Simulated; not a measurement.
# Fe2Al4O8, r2SCAN: a self-consistent calculation at fixed positions

Program: an electronic-structure code (development build), plane waves with its own PAW datasets. The cell is a slab in vacuum. It was generated, and needn't be a real material.

## Input

Lengths are in Å, energies in eV and positions fractional. Keys for the starting density, mixing and convergence are left out.

```yaml
crystal:
  lattice:
    - [5.828028, 0.0, 0.0]
    - [3.158541, 5.111275, 0.0]
    - [0.0, 0.0, 14.35038]
  atoms:
    - { symbol: Fe, position: [0.285039, 0.292302, 0.163232] }
    - { symbol: Fe, position: [0.988222, 0.950413, 0.070922] }
    - { symbol: Al, position: [0.811427, 0.784007, 0.291643] }
    - { symbol: Al, position: [0.812401, 0.262514, 0.299853] }
    - { symbol: Al, position: [0.278801, 0.81015, 0.31092] }
    - { symbol: Al, position: [0.639936, 0.646705, 0.121612] }
    - { symbol: O, position: [0.504027, 0.442783, 0.218509] }
    - { symbol: O, position: [0.784599, 0.316956, 0.039907] }
    - { symbol: O, position: [0.927096, 0.508719, 0.223105] }
    - { symbol: O, position: [0.944961, 0.956626, 0.217382] }
    - { symbol: O, position: [0.46654, 0.961691, 0.216657] }
    - { symbol: O, position: [0.795953, 0.804786, 0.03697] }
    - { symbol: O, position: [0.319616, 0.287813, 0.055463] }
    - { symbol: O, position: [0.373658, 0.773123, 0.04573] }
kpoints:
  mp_grid: { grid: [4, 4, 1], shift: [0.5, 0.5, 0.0] }
magnetization:
  spin_polarized: false
scf:
  occupations: { method: methfessel_paxton, width: 0.0282 }
  lower_state_search: "off"
hamiltonian:
  pseudopotentials: { kind: paw }
  xc: r2scan
basis:
  ecutwfc: 500
```

## Result

- Free energy: -15675.6019 eV per cell, -1119.6859 eV per atom (its zero depends on the PAW datasets)
- Energy extrapolated to zero smearing: -15675.6020 eV per cell
- Valence electrons: 92
- k-points at the start of the run: 8
- Spin: not polarised

Electrons near each atom are the smooth valence density's integral over a sphere (radii in Å: Fe 1.40, Al 1.40, O 0.95). The spheres may overlap, only waves up to 11 Å⁻¹ are summed, and the values aren't ionic charges.

| Atom | Electrons |
|---|---|
| Fe 1 | 17.00 |
| Fe 2 | 15.89 |
| Al 3 | 3.01 |
| Al 4 | 2.30 |
| Al 5 | 1.87 |
| Al 6 | 3.09 |
| O 7 | 5.65 |
| O 8 | 5.48 |
| O 9 | 5.83 |
| O 10 | 5.72 |
| O 11 | 5.74 |
| O 12 | 5.55 |
| O 13 | 5.59 |
| O 14 | 5.65 |

Long-wave Fourier components of the smooth valence density, as its integral over the cell times exp(-iG·r), in electrons:

| h k l | d, Å | Re | Im |
|---|---|---|---|
| 0 0 1 | 14.350 | 49.3 | -59.5 |
| 0 0 2 | 7.175 | -4.24 | -43.6 |
| 1 1 0 | 5.166 | 0.51 | 8.82 |
| 0 1 0 | 5.111 | 8.51 | -4.91 |
| 1 0 0 | 4.958 | 6.35 | -4.83 |
| 1 1 1 | 4.861 | 9.99 | 10.8 |
| 1 1 -1 | 4.861 | -2.83 | 1.80 |
| 0 1 1 | 4.815 | 1.77 | -4.30 |
| 0 1 -1 | 4.815 | 14.9 | 0.30 |
| 0 0 3 | 4.784 | -5.49 | -10.6 |
| 1 0 1 | 4.686 | 0.21 | -4.50 |
| 1 0 -1 | 4.686 | 12.2 | -1.39 |
| 1 1 2 | 4.192 | 20.6 | 1.56 |
| 1 1 -2 | 4.192 | 3.41 | -3.43 |

This state isn't known to be the ground state.
